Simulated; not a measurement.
# GaKO2, a composed functional: a self-consistent calculation at fixed positions

Program: an electronic-structure code (development build), plane waves with its own PAW datasets. The cell is a known structure type with other elements put in, at an estimated volume, with no exact symmetry. It was generated, and needn't be a real material.

## Input

Lengths are in Å, energies in eV and positions fractional. Keys for the starting density, mixing and convergence are left out.

```yaml
crystal:
  lattice:
    - [3.25679608, -0.03788348, -0.04021998]
    - [-1.66120621, 2.83058713, 0.01815696]
    - [-1.71263508, 0.95204635, 5.95200368]
  atoms:
    - { symbol: Ga, position: [0.49889, 0.492222, 0.501668] }
    - { symbol: K, position: [0.988931, 0.986189, 0.991988] }
    - { symbol: O, position: [0.22276, 0.765539, 0.66849] }
    - { symbol: O, position: [0.77603, 0.235636, 0.332399] }
kpoints:
  mp_grid: { grid: [7, 6, 3], shift: [0.0, 0.5, 0.5] }
magnetization:
  spin_polarized: false
scf:
  occupations: { method: methfessel_paxton, width: 0.0441 }
  lower_state_search: "off"
hamiltonian:
  pseudopotentials: { kind: paw }
  xc: { exchange: r2scan, correlation: pbe }
basis:
  ecutwfc: 500
```

## Result

- Free energy: -6471.5520 eV per cell, -1617.8880 eV per atom (its zero depends on the PAW datasets)
- Energy extrapolated to zero smearing: -6471.5520 eV per cell
- Valence electrons: 34
- k-points at the start of the run: 63
- Spin: not polarised

Electrons near each atom are the smooth valence density's integral over a sphere (radii in Å: Ga 1.40, K 1.40, O 0.95). The spheres may overlap, only waves up to 11 Å⁻¹ are summed, and the values aren't ionic charges.

| Atom | Electrons |
|---|---|
| Ga 1 | 12.10 |
| K 2 | 7.90 |
| O 3 | 5.70 |
| O 4 | 5.68 |

Long-wave Fourier components of the smooth valence density, as the integral over the cell of the density times exp(-iG·r), in electrons:

| h k l | d, Å | Re | Im |
|---|---|---|---|
| 0 0 1 | 5.931 | -9.67 | 0.50 |
| 0 0 2 | 2.966 | 9.12 | 0.34 |
| 1 -1 -1 | 2.820 | -1.69 | -0.03 |
| 0 1 0 | 2.777 | -3.09 | -0.01 |
| 1 0 0 | 2.746 | -2.48 | 0.27 |
| 1 -1 0 | 2.695 | 4.82 | -0.50 |
| 0 1 1 | 2.679 | 5.22 | 0.99 |
| 1 0 -1 | 2.678 | 5.03 | 0.18 |
| 1 -1 -2 | 2.420 | 17.5 | -0.56 |
| 0 1 -1 | 2.378 | 18.0 | 0.60 |
| 1 0 1 | 2.340 | 17.4 | 0.43 |
| 1 0 -2 | 2.219 | 1.20 | -0.27 |
| 0 1 2 | 2.204 | 1.41 | 0.38 |
| 1 -1 1 | 2.201 | 0.76 | 0.53 |

This state isn't known to be the ground state.
